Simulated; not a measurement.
# Bi6S6O4, PBE: a self-consistent calculation at fixed positions

Program: an electronic-structure code (development build), plane waves with its own PAW datasets. The cell is a crystal's, with a point defect. It was generated, and needn't be a real material.

## Input

Lengths are in Å, energies in eV and positions fractional. Keys for the starting density, mixing and convergence are left out.

```yaml
crystal:
  lattice:
    - [0.002681, 4.087528, -0.020626]
    - [3.899262, 0.002681, 0.096186]
    - [1.450491, 2.152424, -20.587074]
  atoms:
    - { symbol: Bi, position: [0.060178, 0.054633, 0.886428] }
    - { symbol: Bi, position: [0.929899, 0.952145, 0.111548] }
    - { symbol: Bi, position: [0.212902, 0.216447, 0.583534] }
    - { symbol: Bi, position: [0.790063, 0.787988, 0.415434] }
    - { symbol: Bi, position: [0.387132, 0.377355, 0.234862] }
    - { symbol: Bi, position: [0.607988, 0.624616, 0.763142] }
    - { symbol: S, position: [0.136755, 0.136107, 0.706723] }
    - { symbol: S, position: [0.843969, 0.855022, 0.290924] }
    - { symbol: S, position: [0.285209, 0.290845, 0.425787] }
    - { symbol: S, position: [0.718303, 0.710758, 0.57276] }
    - { symbol: O, position: [0.484059, 0.476791, 0.042787] }
    - { symbol: S, position: [0.514772, 0.508052, 0.955794] }
    - { symbol: S, position: [0.59028, 0.082461, 0.830449] }
    - { symbol: O, position: [0.078578, 0.579095, 0.830395] }
    - { symbol: O, position: [0.406846, 0.91501, 0.171056] }
    - { symbol: O, position: [0.913926, 0.409409, 0.168781] }
kpoints:
  mp_grid: { grid: [5, 5, 1], shift: [0.5, 0.0, 0.5] }
magnetization:
  spin_polarized: false
scf:
  occupations: { method: fermi_dirac, width: 0.0107 }
  lower_state_search: "off"
hamiltonian:
  pseudopotentials: { kind: paw }
  xc: pbe
basis:
  ecutwfc: 420
```

## Result

- Free energy: -82057.8751 eV per cell, -5128.6172 eV per atom (its zero depends on the PAW datasets)
- Energy extrapolated to zero smearing: -82057.8729 eV per cell
- Valence electrons: 150
- k-points at the start of the run: 13
- Spin: not polarised

Electrons near each atom are the smooth valence density's integral over a sphere (radii in Å: Bi 1.40, S 1.32, O 0.95). The spheres may overlap, only waves up to 11 Å⁻¹ are summed, and the values aren't ionic charges.

| Atom | Electrons |
|---|---|
| Bi 1 | 12.99 |
| Bi 2 | 12.55 |
| Bi 3 | 12.68 |
| Bi 4 | 12.67 |
| Bi 5 | 12.56 |
| Bi 6 | 12.85 |
| S 7 | 5.30 |
| S 8 | 5.29 |
| S 9 | 5.26 |
| S 10 | 5.27 |
| O 11 | 5.51 |
| S 12 | 5.36 |
| S 13 | 5.99 |
| O 14 | 5.66 |
| O 15 | 5.61 |
| O 16 | 5.63 |

Long-wave Fourier components of the smooth valence density, as its integral over the cell times exp(-iG·r), in electrons:

| h k l | d, Å | Re | Im |
|---|---|---|---|
| 0 0 1 | 20.605 | 8.85 | -0.02 |
| 0 0 2 | 10.303 | -14.9 | -0.50 |
| 0 0 3 | 6.869 | -29.1 | -0.42 |
| 0 0 4 | 5.151 | -14.6 | 0.12 |
| 0 0 5 | 4.121 | 18.3 | -0.40 |
| 1 0 1 | 4.072 | 5.62 | 1.68 |
| 1 0 0 | 4.063 | 3.45 | -0.14 |
| 1 0 2 | 3.929 | -1.46 | 2.25 |
| 1 0 -1 | 3.907 | -3.70 | -1.89 |
| 0 1 0 | 3.896 | 2.06 | -0.33 |
| 0 1 1 | 3.861 | 2.05 | -1.37 |
| 0 1 -1 | 3.797 | -0.78 | 0.14 |
| 0 1 2 | 3.701 | -4.23 | -1.32 |
| 1 0 3 | 3.677 | 16.0 | 1.77 |

This state isn't known to be the ground state.
